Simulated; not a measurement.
# I2Na2O4F4Mg4Cu2Ce2, PBE: a self-consistent calculation at fixed positions

Program: an electronic-structure code (development build), plane waves with its own PAW datasets. The cell is a stack of two films. It was generated, and needn't be a real material.

## Input

Lengths are in Å, energies in eV and positions fractional. Keys for the starting density, mixing and convergence are left out.

```yaml
crystal:
  lattice:
    - [7.360488, 0.008343, -0.038937]
    - [0.0058, 5.101022, 0.003448]
    - [-0.057626, 0.00734, 10.969228]
  atoms:
    - { symbol: I, position: [0.17824, 0.748111, 0.257945] }
    - { symbol: I, position: [0.693105, 0.666031, 0.282191] }
    - { symbol: Na, position: [0.455778, 0.205577, 0.043771] }
    - { symbol: Na, position: [0.942787, 0.25942, 0.033456] }
    - { symbol: O, position: [0.376251, 0.916713, 0.196944] }
    - { symbol: O, position: [0.872281, 0.532229, 0.347641] }
    - { symbol: O, position: [0.502208, 0.526061, 0.36667] }
    - { symbol: O, position: [0.004691, 0.942292, 0.181528] }
    - { symbol: F, position: [0.200555, 0.480949, 0.132033] }
    - { symbol: F, position: [0.69828, 0.952312, 0.413773] }
    - { symbol: F, position: [0.709523, 0.382931, 0.161362] }
    - { symbol: F, position: [0.207958, 0.024001, 0.389019] }
    - { symbol: Mg, position: [0.020859, 0.481473, 0.632453] }
    - { symbol: Mg, position: [0.518789, 0.961941, 0.866727] }
    - { symbol: Mg, position: [0.524754, 0.51024, 0.63362] }
    - { symbol: Mg, position: [0.006107, 0.968154, 0.860669] }
    - { symbol: Cu, position: [0.264143, 0.977071, 0.634988] }
    - { symbol: Cu, position: [0.758972, 0.468962, 0.851828] }
    - { symbol: Ce, position: [0.73465, 0.964111, 0.618136] }
    - { symbol: Ce, position: [0.268817, 0.471408, 0.857486] }
kpoints:
  mp_grid: { grid: [3, 4, 2], shift: [0.0, 0.0, 0.5] }
magnetization:
  spin_polarized: false
scf:
  occupations: { method: fermi_dirac }
  lower_state_search: "off"
hamiltonian:
  pseudopotentials: { kind: paw }
  xc: pbe
basis:
  ecutwfc: 420
```

## Result

- Free energy: -57585.2830 eV per cell, -2879.2641 eV per atom (its zero depends on the PAW datasets)
- Energy extrapolated to zero smearing: -57584.9136 eV per cell
- Valence electrons: 206
- k-points at the start of the run: 12
- Spin: not polarised

Electrons near each atom are the smooth valence density's integral over a sphere (radii in Å: I 1.40, Na 1.40, O 0.95, F 0.96, Mg 1.40, Cu 1.40, Ce 1.40). The spheres may overlap, only waves up to 11 Å⁻¹ are summed, and the values aren't ionic charges.

| Atom | Electrons |
|---|---|
| I 1 | 15.83 |
| I 2 | 16.35 |
| Na 3 | 8.44 |
| Na 4 | 8.45 |
| O 5 | 5.71 |
| O 6 | 5.92 |
| O 7 | 5.66 |
| O 8 | 5.71 |
| F 9 | 6.75 |
| F 10 | 6.74 |
| F 11 | 6.74 |
| F 12 | 6.68 |
| Mg 13 | 8.85 |
| Mg 14 | 8.99 |
| Mg 15 | 8.94 |
| Mg 16 | 8.93 |
| Cu 17 | 18.10 |
| Cu 18 | 18.19 |
| Ce 19 | 9.39 |
| Ce 20 | 9.41 |

Long-wave Fourier components of the smooth valence density, as its integral over the cell times exp(-iG·r), in electrons:

| h k l | d, Å | Re | Im |
|---|---|---|---|
| 0 0 1 | 10.969 | 4.25 | -1.18 |
| 1 0 0 | 7.360 | -1.76 | 2.09 |
| 1 0 -1 | 6.142 | 6.60 | 6.49 |
| 1 0 1 | 6.082 | 4.44 | 0.90 |
| 0 0 2 | 5.484 | -35.2 | 1.83 |
| 0 1 0 | 5.101 | -4.92 | 14.9 |
| 0 1 1 | 4.628 | 7.63 | -18.5 |
| 0 1 -1 | 4.623 | -33.2 | -28.5 |
| 1 0 -2 | 4.420 | 24.8 | 4.16 |
| 1 0 2 | 4.376 | -30.5 | -0.45 |
| 1 1 0 | 4.197 | 5.78 | -31.7 |
| 1 -1 0 | 4.188 | -6.00 | -30.2 |
| 1 1 -1 | 3.926 | -1.39 | 12.5 |
| 1 -1 -1 | 3.922 | -9.11 | 3.94 |

This state isn't known to be the ground state.
